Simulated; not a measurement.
# Nb5Pd4P4, r2SCAN: a self-consistent calculation at fixed positions

Program: an electronic-structure code (development build), plane waves with its own PAW datasets. The cell is strained, with displaced atoms. It was generated, and needn't be a real material.

## Input

Lengths are in Å, energies in eV and positions fractional. Keys for the starting density, mixing and convergence are left out.

```yaml
crystal:
  lattice:
    - [0.036293, -0.006101, 3.604185]
    - [5.15274, -5.180876, 1.862153]
    - [5.021831, 5.08626, -1.759319]
  atoms:
    - { symbol: Nb, position: [0.986889, 0.007382, 0.007578] }
    - { symbol: Nb, position: [0.368313, 0.931198, 0.690569] }
    - { symbol: Nb, position: [0.318423, 0.30412, 0.930272] }
    - { symbol: Nb, position: [0.620241, 0.064174, 0.308289] }
    - { symbol: Nb, position: [0.697232, 0.68049, 0.070941] }
    - { symbol: Pd, position: [0.110397, 0.271938, 0.517675] }
    - { symbol: Pd, position: [0.418545, 0.481166, 0.292905] }
    - { symbol: Pd, position: [0.905048, 0.695732, 0.484865] }
    - { symbol: Pd, position: [0.57895, 0.519351, 0.710941] }
    - { symbol: P, position: [0.238877, 0.824441, 0.311792] }
    - { symbol: P, position: [0.053668, 0.685252, 0.820079] }
    - { symbol: P, position: [0.724222, 0.188654, 0.677244] }
    - { symbol: P, position: [0.922532, 0.307197, 0.178143] }
kpoints:
  mp_grid: { grid: [5, 3, 3], shift: [0.0, 0.5, 0.5] }
magnetization:
  spin_polarized: false
scf:
  occupations: { method: fermi_dirac, width: 0.0426 }
  lower_state_search: "off"
hamiltonian:
  pseudopotentials: { kind: paw }
  xc: r2scan
basis:
  ecutwfc: 500
```

## Result

- Free energy: -53807.6395 eV per cell, -4139.0492 eV per atom (its zero depends on the PAW datasets)
- Energy extrapolated to zero smearing: -53807.6231 eV per cell
- Valence electrons: 157
- k-points at the start of the run: 23
- Spin: not polarised

Electrons near each atom are the smooth valence density's integral over a sphere (radii in Å: Nb 1.40, Pd 1.40, P 1.39). The spheres may overlap, only waves up to 11 Å⁻¹ are summed, and the values aren't ionic charges.

| Atom | Electrons |
|---|---|
| Nb 1 | 11.62 |
| Nb 2 | 11.38 |
| Nb 3 | 11.48 |
| Nb 4 | 11.52 |
| Nb 5 | 11.41 |
| Pd 6 | 17.95 |
| Pd 7 | 17.77 |
| Pd 8 | 17.76 |
| Pd 9 | 17.83 |
| P 10 | 5.27 |
| P 11 | 5.34 |
| P 12 | 5.48 |
| P 13 | 5.38 |

Long-wave Fourier components of the smooth valence density, as its integral over the cell times exp(-iG·r), in electrons:

| h k l | d, Å | Re | Im |
|---|---|---|---|
| 0 1 0 | 7.291 | -16.7 | -1.61 |
| 0 0 1 | 7.158 | -17.3 | -0.39 |
| 0 1 -1 | 5.130 | 9.45 | 0.41 |
| 0 1 1 | 5.086 | 8.99 | -0.53 |
| 0 2 0 | 3.646 | 3.51 | -6.37 |
| 0 0 2 | 3.579 | 3.07 | -1.05 |
| 1 1 0 | 3.418 | -3.68 | -0.54 |
| 1 1 -1 | 3.403 | -6.62 | 1.24 |
| 1 0 0 | 3.397 | -6.95 | -0.32 |
| 1 0 -1 | 3.375 | -9.85 | 2.89 |
| 0 2 -1 | 3.260 | 14.0 | 4.14 |
| 0 2 1 | 3.237 | 4.89 | 1.07 |
| 0 1 -2 | 3.224 | 4.17 | -0.29 |
| 0 1 2 | 3.202 | 14.5 | -2.53 |

This state isn't known to be the ground state.
